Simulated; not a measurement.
# Gd4Pt6S4, a composed functional: a self-consistent calculation at fixed positions

Program: an electronic-structure code (development build), plane waves with its own PAW datasets. The cell is a known structure type with other elements put in, at an estimated volume. It was generated, and needn't be a real material.

## Input

Lengths are in Å, energies in eV and positions fractional. Keys for the starting density, mixing and convergence are left out.

```yaml
crystal:
  lattice:
    - [-4.13396467, 4.13396467, 4.13396467]
    - [4.13396467, -4.13396467, 4.13396467]
    - [4.13396467, 4.13396467, -4.13396467]
  atoms:
    - { symbol: Gd, position: [0.5, 0.0, 0.4864] }
    - { symbol: Gd, position: [0.0136, 0.0136, 0.0136] }
    - { symbol: Gd, position: [0.0, 0.4864, 0.5] }
    - { symbol: Gd, position: [0.4864, 0.5, 0.0] }
    - { symbol: Pt, position: [0.25, 0.5367, 0.2867] }
    - { symbol: Pt, position: [0.75, 0.9633, 0.2133] }
    - { symbol: Pt, position: [0.2867, 0.25, 0.5367] }
    - { symbol: Pt, position: [0.2133, 0.75, 0.9633] }
    - { symbol: Pt, position: [0.5367, 0.2867, 0.25] }
    - { symbol: Pt, position: [0.9633, 0.2133, 0.75] }
    - { symbol: S, position: [0.9484, 0.5, 0.0] }
    - { symbol: S, position: [0.0, 0.9484, 0.5] }
    - { symbol: S, position: [0.5516, 0.5516, 0.5516] }
    - { symbol: S, position: [0.5, 0.0, 0.9484] }
kpoints:
  mp_grid: { grid: [3, 3, 3], shift: [0.0, 0.0, 0.0] }
magnetization:
  spin_polarized: false
scf:
  occupations: { method: fermi_dirac, width: 0.0724 }
  lower_state_search: "off"
hamiltonian:
  pseudopotentials: { kind: paw }
  xc: { exchange: { rpw86: 0.21, rpbe: 0.79 }, correlation: lyp }
basis:
  ecutwfc: 420
```

## Result

- Free energy: -116221.1747 eV per cell, -8301.5125 eV per atom (its zero depends on the PAW datasets)
- Energy extrapolated to zero smearing: -116220.9882 eV per cell
- Valence electrons: 204
- k-points at the start of the run: 4
- Spin: not polarised

Electrons near each atom are the smooth valence density's integral over a sphere (radii in Å: Gd 1.40, Pt 1.40, S 1.32). The spheres may overlap, only waves up to 11 Å⁻¹ are summed, and the values aren't ionic charges.

| Atom | Electrons |
|---|---|
| Gd 1 | 16.04 |
| Gd 2 | 16.04 |
| Gd 3 | 16.04 |
| Gd 4 | 16.04 |
| Pt 5 | 17.35 |
| Pt 6 | 17.35 |
| Pt 7 | 17.35 |
| Pt 8 | 17.35 |
| Pt 9 | 17.35 |
| Pt 10 | 17.35 |
| S 11 | 5.73 |
| S 12 | 5.73 |
| S 13 | 5.73 |
| S 14 | 5.73 |

Long-wave Fourier components of the smooth valence density, as its integral over the cell times exp(-iG·r), in electrons:

| h k l | d, Å | Re | Im |
|---|---|---|---|
| 0 0 1 | 5.846 | 0.00 | -22.8 |
| 0 1 0 | 5.846 | 0.00 | -22.8 |
| 0 1 -1 | 5.846 | 0.00 | 22.8 |
| 1 0 0 | 5.846 | 0.00 | -22.8 |
| 1 0 -1 | 5.846 | 0.00 | -22.8 |
| 1 -1 0 | 5.846 | 0.00 | 22.8 |
| 1 1 -1 | 4.134 | 13.3 | 0.00 |
| 1 -1 1 | 4.134 | 13.3 | 0.00 |
| 1 -1 -1 | 4.134 | 13.3 | 0.00 |
| 0 1 1 | 3.375 | 9.98 | 25.1 |
| 0 1 -2 | 3.375 | 9.98 | 25.1 |
| 0 2 -1 | 3.375 | -9.98 | 25.1 |
| 1 0 1 | 3.375 | 9.98 | 25.1 |
| 1 0 -2 | 3.375 | -9.98 | -25.1 |

This state isn't known to be the ground state.
